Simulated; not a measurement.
# Cl8Ge4, PBE: a self-consistent calculation at fixed positions

Program: an electronic-structure code (development build), plane waves with its own PAW datasets. The cell is a known structure type with other elements put in, at an estimated volume. It was generated, and needn't be a real material.

## Input

Lengths are in Å, energies in eV and positions fractional. Keys for the starting density, mixing and convergence are left out.

```yaml
crystal:
  lattice:
    - [7.575966, 0.0, 0.0]
    - [0.0, 8.950587, 0.0]
    - [0.0, 0.0, 4.306625]
  atoms:
    - { symbol: Cl, position: [0.022, 0.845, 0.25] }
    - { symbol: Cl, position: [0.978, 0.155, 0.75] }
    - { symbol: Cl, position: [0.522, 0.655, 0.25] }
    - { symbol: Cl, position: [0.478, 0.345, 0.75] }
    - { symbol: Cl, position: [0.644, 0.075, 0.25] }
    - { symbol: Cl, position: [0.356, 0.925, 0.75] }
    - { symbol: Cl, position: [0.144, 0.425, 0.25] }
    - { symbol: Cl, position: [0.856, 0.575, 0.75] }
    - { symbol: Ge, position: [0.231, 0.074, 0.25] }
    - { symbol: Ge, position: [0.769, 0.926, 0.75] }
    - { symbol: Ge, position: [0.731, 0.426, 0.25] }
    - { symbol: Ge, position: [0.269, 0.574, 0.75] }
kpoints:
  mp_grid: { grid: [3, 2, 4], shift: [0.0, 0.0, 0.0] }
magnetization:
  spin_polarized: false
scf:
  occupations: { method: gaussian, width: 0.0251 }
  lower_state_search: "off"
hamiltonian:
  pseudopotentials: { kind: paw }
  xc: pbe
basis:
  ecutwfc: 420
```

## Result

- Free energy: -25824.2568 eV per cell, -2152.0214 eV per atom (its zero depends on the PAW datasets)
- Energy extrapolated to zero smearing: -25824.2568 eV per cell
- Valence electrons: 112
- k-points at the start of the run: 12
- Spin: not polarised

Electrons near each atom are the smooth valence density's integral over a sphere (radii in Å: Cl 1.28, Ge 1.40). The spheres may overlap, only waves up to 11 Å⁻¹ are summed, and the values aren't ionic charges.

| Atom | Electrons |
|---|---|
| Cl 1 | 6.15 |
| Cl 2 | 6.15 |
| Cl 3 | 6.15 |
| Cl 4 | 6.15 |
| Cl 5 | 6.15 |
| Cl 6 | 6.15 |
| Cl 7 | 6.15 |
| Cl 8 | 6.15 |
| Ge 9 | 12.27 |
| Ge 10 | 12.27 |
| Ge 11 | 12.27 |
| Ge 12 | 12.27 |

Long-wave Fourier components of the smooth valence density, as the integral over the cell of the density times exp(-iG·r), in electrons:

| h k l | d, Å | Re | Im |
|---|---|---|---|
| 1 1 0 | 5.783 | 5.34 | 0.00 |
| 1 -1 0 | 5.783 | 5.34 | 0.00 |
| 0 2 0 | 4.475 | 31.5 | 0.00 |
| 0 1 1 | 3.881 | -12.3 | 0.00 |
| 0 1 -1 | 3.881 | 12.3 | 0.00 |
| 1 2 0 | 3.853 | -19.9 | 0.00 |
| 1 -2 0 | 3.853 | 19.9 | 0.00 |
| 2 0 0 | 3.788 | -27.9 | 0.00 |
| 2 1 0 | 3.488 | -7.86 | 0.00 |
| 2 -1 0 | 3.488 | 7.86 | 0.00 |
| 1 1 1 | 3.454 | -25.6 | 0.00 |
| 1 1 -1 | 3.454 | 25.6 | 0.00 |
| 1 -1 1 | 3.454 | -25.6 | 0.00 |
| 1 -1 -1 | 3.454 | 25.6 | 0.00 |

This state isn't known to be the ground state.
